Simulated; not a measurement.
# AuPd2, PBE: a self-consistent calculation at fixed positions

Program: an electronic-structure code (development build), plane waves with its own PAW datasets. The cell is a known structure type with other elements put in, at an estimated volume. It was generated, and needn't be a real material.

## Input

Lengths are in Å, energies in eV and positions fractional. Keys for the starting density, mixing and convergence are left out.

```yaml
crystal:
  lattice:
    - [0.0, 2.829206, 2.829206]
    - [2.829206, 0.0, 2.829206]
    - [2.829206, 2.829206, 0.0]
  atoms:
    - { symbol: Au, position: [0.0, 0.0, 0.0] }
    - { symbol: Pd, position: [0.25, 0.25, 0.25] }
    - { symbol: Pd, position: [0.75, 0.75, 0.75] }
kpoints:
  mp_grid: { grid: [6, 6, 6], shift: [0.0, 0.0, 0.0] }
magnetization:
  spin_polarized: false
scf:
  occupations: { method: fermi_dirac }
  lower_state_search: "off"
hamiltonian:
  pseudopotentials: { kind: paw }
  xc: pbe
basis:
  ecutwfc: 420
```

## Result

- Free energy: -27092.0949 eV per cell, -9030.6983 eV per atom (its zero depends on the PAW datasets)
- Energy extrapolated to zero smearing: -27092.0301 eV per cell
- Valence electrons: 55
- k-points at the start of the run: 16
- Spin: not polarised

Electrons near each atom are the smooth valence density's integral over a sphere (radii in Å: Au 1.40, Pd 1.40). The spheres may overlap, only waves up to 11 Å⁻¹ are summed, and the values aren't ionic charges.

| Atom | Electrons |
|---|---|
| Au 1 | 18.64 |
| Pd 2 | 17.76 |
| Pd 3 | 17.76 |

Long-wave Fourier components of the smooth valence density, as its integral over the cell times exp(-iG·r), in electrons:

| h k l | d, Å | Re | Im |
|---|---|---|---|
| 1 1 1 | 3.267 | 12.5 | 0.00 |
| 0 1 0 | 3.267 | 12.5 | 0.00 |
| 1 0 0 | 3.267 | 12.5 | 0.00 |
| 0 0 1 | 3.267 | 12.5 | 0.00 |
| 0 1 1 | 2.829 | -11.1 | 0.00 |
| 1 0 1 | 2.829 | -11.1 | 0.00 |
| 1 1 0 | 2.829 | -11.1 | 0.00 |
| 1 2 1 | 2.001 | 21.9 | 0.00 |
| 2 1 1 | 2.001 | 21.9 | 0.00 |
| 0 1 -1 | 2.001 | 21.9 | 0.00 |
| 1 0 -1 | 2.001 | 21.9 | 0.00 |
| 1 1 2 | 2.001 | 21.9 | 0.00 |
| 1 -1 0 | 2.001 | 21.9 | 0.00 |
| 0 1 2 | 1.706 | 5.12 | 0.00 |

This state isn't known to be the ground state.
